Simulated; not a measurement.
# Rb2I6Pt, a composed functional: a self-consistent calculation at fixed positions

Program: an electronic-structure code (development build), plane waves with its own PAW datasets. The cell is strained, with displaced atoms. It was generated, and needn't be a real material. It carries a charge of -2 e.

## Input

Lengths are in Å, energies in eV and positions fractional. Keys for the starting density, mixing and convergence are left out.

```yaml
crystal:
  lattice:
    - [0.001737, 5.564585, 5.566346]
    - [5.566598, 0.001655, 5.566428]
    - [5.56994, 5.56801, -0.001687]
  atoms:
    - { symbol: Rb, position: [0.251371, 0.240058, 0.262897] }
    - { symbol: Rb, position: [0.741092, 0.752278, 0.752599] }
    - { symbol: I, position: [0.239447, 0.241247, 0.753376] }
    - { symbol: I, position: [0.759601, 0.758565, 0.240972] }
    - { symbol: I, position: [0.760678, 0.250288, 0.229122] }
    - { symbol: I, position: [0.237131, 0.762227, 0.759921] }
    - { symbol: I, position: [0.227896, 0.765402, 0.238931] }
    - { symbol: I, position: [0.772675, 0.23986, 0.757398] }
    - { symbol: Pt, position: [0.99741, 0.004615, 0.002437] }
kpoints:
  mp_grid: { grid: [3, 3, 3], shift: [0.0, 0.0, 0.0] }
magnetization:
  spin_polarized: false
scf:
  occupations: { method: cold, width: 0.0779 }
  lower_state_search: "off"
hamiltonian:
  pseudopotentials: { kind: paw }
  xc: { exchange: { slater: 0.59, rpw86: 0.41 }, correlation: pbe }
total_charge: -2
basis:
  ecutwfc: 420
```

## Result

- Free energy: -63166.9072 eV per cell, -7018.5452 eV per atom (its zero depends on the PAW datasets)
- Energy extrapolated to zero smearing: -63166.9006 eV per cell
- Valence electrons: 140
- k-points at the start of the run: 14
- Spin: not polarised

Electrons near each atom are the smooth valence density's integral over a sphere (radii in Å: Rb 1.40, I 1.40, Pt 1.40). The spheres may overlap, only waves up to 11 Å⁻¹ are summed, and the values aren't ionic charges.

| Atom | Electrons |
|---|---|
| Rb 1 | 7.45 |
| Rb 2 | 7.45 |
| I 3 | 15.18 |
| I 4 | 15.17 |
| I 5 | 15.19 |
| I 6 | 15.17 |
| I 7 | 15.19 |
| I 8 | 15.19 |
| Pt 9 | 17.24 |

Long-wave Fourier components of the smooth valence density, as the integral over the cell of the density times exp(-iG·r), in electrons:

| h k l | d, Å | Re | Im |
|---|---|---|---|
| 0 0 1 | 6.431 | 21.2 | -0.07 |
| 1 1 1 | 6.428 | 24.0 | -0.41 |
| 0 1 0 | 6.426 | 21.6 | -0.53 |
| 1 0 0 | 6.426 | 23.7 | 0.26 |
| 0 1 1 | 5.567 | 30.8 | 0.18 |
| 1 1 0 | 5.567 | 30.7 | -2.41 |
| 1 0 1 | 5.566 | 31.2 | 1.87 |
| 1 1 2 | 3.938 | 0.05 | -1.17 |
| 1 0 -1 | 3.937 | -0.26 | 1.93 |
| 0 1 -1 | 3.937 | -0.40 | -0.07 |
| 1 2 1 | 3.936 | -0.33 | -0.69 |
| 2 1 1 | 3.935 | 0.47 | -0.08 |
| 1 -1 0 | 3.934 | 0.17 | -0.84 |
| 0 1 2 | 3.358 | 8.41 | -0.86 |

This state isn't known to be the ground state.
